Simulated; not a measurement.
# Fe2O2Cl2Te4Pb4, a composed functional: a self-consistent calculation at fixed positions

Program: an electronic-structure code (development build), plane waves with its own PAW datasets. The cell is a stack of two films. It was generated, and needn't be a real material.

## Input

Lengths are in Å, energies in eV and positions fractional. Keys for the starting density, mixing and convergence are left out.

```yaml
crystal:
  lattice:
    - [3.957583, 0.041911, -0.027757]
    - [0.044375, 3.977387, 0.0087]
    - [-0.161348, 0.047765, 22.340323]
  atoms:
    - { symbol: Fe, position: [0.084176, 0.384619, 0.083033] }
    - { symbol: Fe, position: [0.562459, 0.905506, 0.032596] }
    - { symbol: O, position: [0.548527, 0.386209, 0.031586] }
    - { symbol: O, position: [0.055495, 0.873255, 0.077527] }
    - { symbol: Cl, position: [0.562398, 0.383953, 0.146238] }
    - { symbol: Cl, position: [0.049524, 0.881266, 0.255181] }
    - { symbol: Te, position: [0.818356, 0.68715, 0.38254] }
    - { symbol: Te, position: [0.324924, 0.188402, 0.553809] }
    - { symbol: Te, position: [0.801572, 0.695165, 0.723679] }
    - { symbol: Te, position: [0.323522, 0.199312, 0.893939] }
    - { symbol: Pb, position: [0.325785, 0.195464, 0.384906] }
    - { symbol: Pb, position: [0.814019, 0.687661, 0.55616] }
    - { symbol: Pb, position: [0.299098, 0.215375, 0.72785] }
    - { symbol: Pb, position: [0.812649, 0.687626, 0.890505] }
kpoints:
  mp_grid: { grid: [5, 5, 1], shift: [0.0, 0.5, 0.0] }
magnetization:
  spin_polarized: false
scf:
  occupations: { method: fermi_dirac }
  lower_state_search: "off"
hamiltonian:
  pseudopotentials: { kind: paw }
  xc: { exchange: r2scan, correlation: pbesol }
basis:
  ecutwfc: 500
```

## Result

- Free energy: -88044.2564 eV per cell, -6288.8755 eV per atom (its zero depends on the PAW datasets)
- Energy extrapolated to zero smearing: -88044.0711 eV per cell
- Valence electrons: 178
- k-points at the start of the run: 13
- Spin: not polarised

Electrons near each atom are the smooth valence density's integral over a sphere (radii in Å: Fe 1.40, O 0.95, Cl 1.28, Te 1.40, Pb 1.40). The spheres may overlap, only waves up to 11 Å⁻¹ are summed, and the values aren't ionic charges.

| Atom | Electrons |
|---|---|
| Fe 1 | 15.52 |
| Fe 2 | 15.41 |
| O 3 | 5.63 |
| O 4 | 5.59 |
| Cl 5 | 6.18 |
| Cl 6 | 6.07 |
| Te 7 | 14.27 |
| Te 8 | 14.36 |
| Te 9 | 14.37 |
| Te 10 | 14.33 |
| Pb 11 | 12.07 |
| Pb 12 | 12.14 |
| Pb 13 | 12.14 |
| Pb 14 | 12.14 |

Long-wave Fourier components of the smooth valence density, as its integral over the cell times exp(-iG·r), in electrons:

| h k l | d, Å | Re | Im |
|---|---|---|---|
| 0 0 1 | 22.338 | 13.1 | 10.4 |
| 0 0 2 | 11.169 | 26.2 | -3.43 |
| 0 0 3 | 7.446 | 14.3 | -27.0 |
| 0 0 4 | 5.585 | -16.0 | -23.8 |
| 0 0 5 | 4.468 | -21.5 | 17.7 |
| 0 1 0 | 3.977 | -1.60 | -1.66 |
| 1 0 0 | 3.957 | -2.54 | -0.54 |
| 0 1 1 | 3.918 | 0.32 | -3.92 |
| 0 1 -1 | 3.912 | -0.67 | -4.31 |
| 1 0 -1 | 3.905 | -3.82 | 4.75 |
| 1 0 1 | 3.886 | -7.54 | -7.84 |
| 0 1 2 | 3.752 | -2.31 | -0.14 |
| 1 0 -2 | 3.746 | -9.70 | 1.63 |
| 0 1 -2 | 3.741 | 8.78 | -10.2 |

This state isn't known to be the ground state.
